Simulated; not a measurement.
# HfZn, a composed functional: a self-consistent calculation at fixed positions

Program: an electronic-structure code (development build), plane waves with its own PAW datasets. The cell is a known structure type with other elements put in, then strained and with its atoms displaced. It was generated, and needn't be a real material.

## Input

Lengths are in Å, energies in eV and positions fractional. Keys for the starting density, mixing and convergence are left out.

```yaml
crystal:
  lattice:
    - [3.597054, -0.000131, 0.010545]
    - [-0.000131, 3.605545, -0.000131]
    - [0.010545, -0.000131, 3.600961]
  atoms:
    - { symbol: Hf, position: [0.501264, 0.559344, 0.534652] }
    - { symbol: Zn, position: [0.973471, 0.01397, 0.925537] }
kpoints:
  mp_grid: { grid: [5, 5, 5], shift: [0.5, 0.5, 0.5] }
magnetization:
  spin_polarized: false
scf:
  occupations: { method: fermi_dirac }
  lower_state_search: "off"
hamiltonian:
  pseudopotentials: { kind: paw }
  xc: { exchange: rpbe, correlation: pbe }
basis:
  ecutwfc: 420
```

## Result

- Free energy: -19057.9148 eV per cell, -9528.9574 eV per atom (its zero depends on the PAW datasets)
- Energy extrapolated to zero smearing: -19057.8965 eV per cell
- Valence electrons: 38
- k-points at the start of the run: 63
- Spin: not polarised

Electrons near each atom are the smooth valence density's integral over a sphere (radii in Å: Hf 1.40, Zn 1.40). The spheres may overlap, only waves up to 11 Å⁻¹ are summed, and the values aren't ionic charges.

| Atom | Electrons |
|---|---|
| Hf 1 | 23.64 |
| Zn 2 | 11.16 |

Long-wave Fourier components of the smooth valence density, as its integral over the cell times exp(-iG·r), in electrons:

| h k l | d, Å | Re | Im |
|---|---|---|---|
| 0 1 0 | 3.606 | -8.67 | 6.22 |
| 0 0 1 | 3.601 | -10.5 | 8.40 |
| 1 0 0 | 3.597 | -10.1 | 1.71 |
| 1 0 1 | 2.552 | 21.0 | 1.10 |
| 0 1 -1 | 2.548 | 21.6 | -6.38 |
| 0 1 1 | 2.548 | 19.7 | -5.68 |
| 1 -1 0 | 2.547 | 21.6 | 7.36 |
| 1 1 0 | 2.546 | 21.8 | -5.07 |
| 1 0 -1 | 2.537 | 22.2 | 0.92 |
| 1 -1 1 | 2.083 | -7.72 | 2.44 |
| 1 1 1 | 2.083 | -5.00 | 10.6 |
| 1 -1 -1 | 2.075 | -4.26 | -8.36 |
| 1 1 -1 | 2.075 | -6.50 | -0.41 |
| 0 2 0 | 1.803 | 13.6 | -8.33 |

This state isn't known to be the ground state.
